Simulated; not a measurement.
# CeZn5, r2SCAN +U with spin-orbit coupling: a self-consistent calculation at fixed positions

Program: an electronic-structure code (development build), plane waves with its own PAW datasets. The cell is strained, with displaced atoms. It was generated, and needn't be a real material.

## Input

Lengths are in Å, energies in eV and positions fractional. Keys for the starting density, mixing and convergence are left out.

```yaml
crystal:
  lattice:
    - [5.147172, 0.055366, -0.076961]
    - [-2.525638, 4.491092, 0.16542]
    - [-0.060662, 0.115534, 4.244105]
  atoms:
    - { symbol: Ce, position: [0.99199, 0.961172, 0.032888] }
    - { symbol: Zn, position: [0.288257, 0.580538, 0.994392] }
    - { symbol: Zn, position: [0.707576, 0.360837, 0.984432] }
    - { symbol: Zn, position: [0.550946, 0.023006, 0.534659] }
    - { symbol: Zn, position: [0.559308, 0.5351, 0.526395] }
    - { symbol: Zn, position: [0.99175, 0.499105, 0.514408] }
kpoints:
  mp_grid: { grid: [4, 4, 4], shift: [0.5, 0.5, 0.0] }
magnetization:
  noncollinear: true
  spin_orbit: true
scf:
  occupations: { method: gaussian, width: 0.1427 }
hamiltonian:
  pseudopotentials: { kind: paw_fr }
  xc: r2scan
  hubbard:
    projectors: all-electron-ortho-atomic
    sites: [{ species: Zn, l: d, u_eff: 9.31 }]
basis:
  ecutwfc: 500
```

## Result

- Free energy: -23192.0295 eV per cell, -3865.3382 eV per atom (its zero depends on the PAW datasets)
- Energy extrapolated to zero smearing: -23192.0026 eV per cell
- Valence electrons: 72
- k-points at the start of the run: 32
- Spin: spinor wavefunctions, with every site's spin moment under 0.01 μB

Electrons near each atom are the smooth valence density's integral over a sphere (radii in Å: Ce 1.40, Zn 1.40). The spheres may overlap, only waves up to 11 Å⁻¹ are summed, and the values aren't ionic charges.

| Atom | Electrons |
|---|---|
| Ce 1 | 9.38 |
| Zn 2 | 11.54 |
| Zn 3 | 11.69 |
| Zn 4 | 11.48 |
| Zn 5 | 11.63 |
| Zn 6 | 11.71 |

Eigenvalues of the Hubbard occupation matrices (spin and orbital together):

- Zn 2 3d: 1.00 1.00 1.00 1.00 1.00 1.00 1.00 1.00 1.00 1.00
- Zn 3 3d: 1.00 1.00 1.00 1.00 1.00 1.00 1.00 1.00 1.00 1.00
- Zn 4 3d: 1.00 1.00 1.00 1.00 1.00 1.00 1.00 1.00 1.00 1.00
- Zn 5 3d: 1.00 1.00 1.00 1.00 1.00 1.00 1.00 1.00 1.00 1.00
- Zn 6 3d: 1.00 1.00 1.00 1.00 1.00 1.00 1.00 1.00 1.00 1.00

Long-wave Fourier components of the smooth valence density, as its integral over the cell times exp(-iG·r), in electrons:

| h k l | d, Å | Re | Im |
|---|---|---|---|
| 1 0 0 | 4.513 | -6.40 | 7.74 |
| 0 1 0 | 4.513 | -17.9 | -0.29 |
| 1 -1 0 | 4.427 | -11.0 | -0.21 |
| 0 0 1 | 4.238 | -2.64 | 4.54 |
| 0 1 1 | 3.179 | 0.86 | -4.01 |
| 1 -1 -1 | 3.146 | 5.82 | 3.33 |
| 1 0 1 | 3.092 | 5.99 | -9.61 |
| 1 0 -1 | 3.087 | 9.21 | -2.48 |
| 0 1 -1 | 3.007 | -0.88 | 0.10 |
| 1 -1 1 | 2.983 | 5.64 | -1.99 |
| 1 1 0 | 2.623 | 7.28 | 2.19 |
| 2 -1 0 | 2.572 | 10.7 | -3.40 |
| 1 -2 0 | 2.572 | 8.23 | -6.18 |
| 1 1 1 | 2.264 | 21.0 | 3.41 |

A later search on this cell and these settings reached a lower state, so the state above isn't the ground state. An open f shell has many self-consistent states, and a run often ends in a higher one.
